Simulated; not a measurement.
# Ti2Fe2I6, PBE: a self-consistent calculation at fixed positions

Program: an electronic-structure code (development build), plane waves with its own PAW datasets. The cell is a known structure type with other elements put in, at an estimated volume. It was generated, and needn't be a real material.

## Input

Lengths are in Å, energies in eV and positions fractional. Keys for the starting density, mixing and convergence are left out.

```yaml
crystal:
  lattice:
    - [7.359819, 0.0, 0.0]
    - [-3.679909, 6.373795, 0.0]
    - [0.0, 0.0, 5.794001]
  atoms:
    - { symbol: Ti, position: [0.33333, 0.66667, 0.24064] }
    - { symbol: Ti, position: [0.66667, 0.33333, 0.74064] }
    - { symbol: Fe, position: [0.0, 0.0, 0.99046] }
    - { symbol: Fe, position: [0.0, 0.0, 0.49046] }
    - { symbol: I, position: [0.16846, 0.33692, 0.73768] }
    - { symbol: I, position: [0.66308, 0.83154, 0.74047] }
    - { symbol: I, position: [0.16846, 0.83154, 0.74047] }
    - { symbol: I, position: [0.83154, 0.66308, 0.24047] }
    - { symbol: I, position: [0.33692, 0.16846, 0.24047] }
    - { symbol: I, position: [0.83154, 0.16846, 0.24047] }
kpoints:
  mp_grid: { grid: [3, 3, 3], shift: [0.0, 0.0, 0.5] }
magnetization:
  spin_polarized: false
scf:
  occupations: { method: fermi_dirac }
  lower_state_search: "off"
hamiltonian:
  pseudopotentials: { kind: paw }
  xc: pbe
basis:
  ecutwfc: 420
```

## Result

- Free energy: -59031.6012 eV per cell, -5903.1601 eV per atom (its zero depends on the PAW datasets)
- Energy extrapolated to zero smearing: -59031.2215 eV per cell
- Valence electrons: 158
- k-points at the start of the run: 10
- Spin: not polarised

Electrons near each atom are the smooth valence density's integral over a sphere (radii in Å: Ti 1.40, Fe 1.40, I 1.40). The spheres may overlap, only waves up to 11 Å⁻¹ are summed, and the values aren't ionic charges.

| Atom | Electrons |
|---|---|
| Ti 1 | 10.31 |
| Ti 2 | 10.31 |
| Fe 3 | 15.90 |
| Fe 4 | 15.91 |
| I 5 | 15.14 |
| I 6 | 15.14 |
| I 7 | 15.14 |
| I 8 | 15.14 |
| I 9 | 15.14 |
| I 10 | 15.14 |

Long-wave Fourier components of the smooth valence density, as its integral over the cell times exp(-iG·r), in electrons:

| h k l | d, Å | Re | Im |
|---|---|---|---|
| 0 1 0 | 6.374 | 32.8 | 0.00 |
| 1 0 0 | 6.374 | 32.8 | 0.00 |
| 1 -1 0 | 6.374 | 32.8 | 0.00 |
| 0 0 1 | 5.794 | -0.25 | -0.02 |
| 0 1 1 | 4.287 | -7.21 | -0.26 |
| 0 1 -1 | 4.287 | 7.45 | -0.27 |
| 1 0 1 | 4.287 | 7.19 | 0.65 |
| 1 0 -1 | 4.287 | -7.42 | 0.66 |
| 1 -1 1 | 4.287 | -7.42 | -0.66 |
| 1 -1 -1 | 4.287 | 7.19 | -0.65 |
| 1 1 0 | 3.680 | 18.3 | 0.00 |
| 1 -2 0 | 3.680 | 18.3 | 0.00 |
| 2 -1 0 | 3.680 | 18.3 | 0.00 |
| 0 2 0 | 3.187 | -15.6 | 0.00 |

This state isn't known to be the ground state.
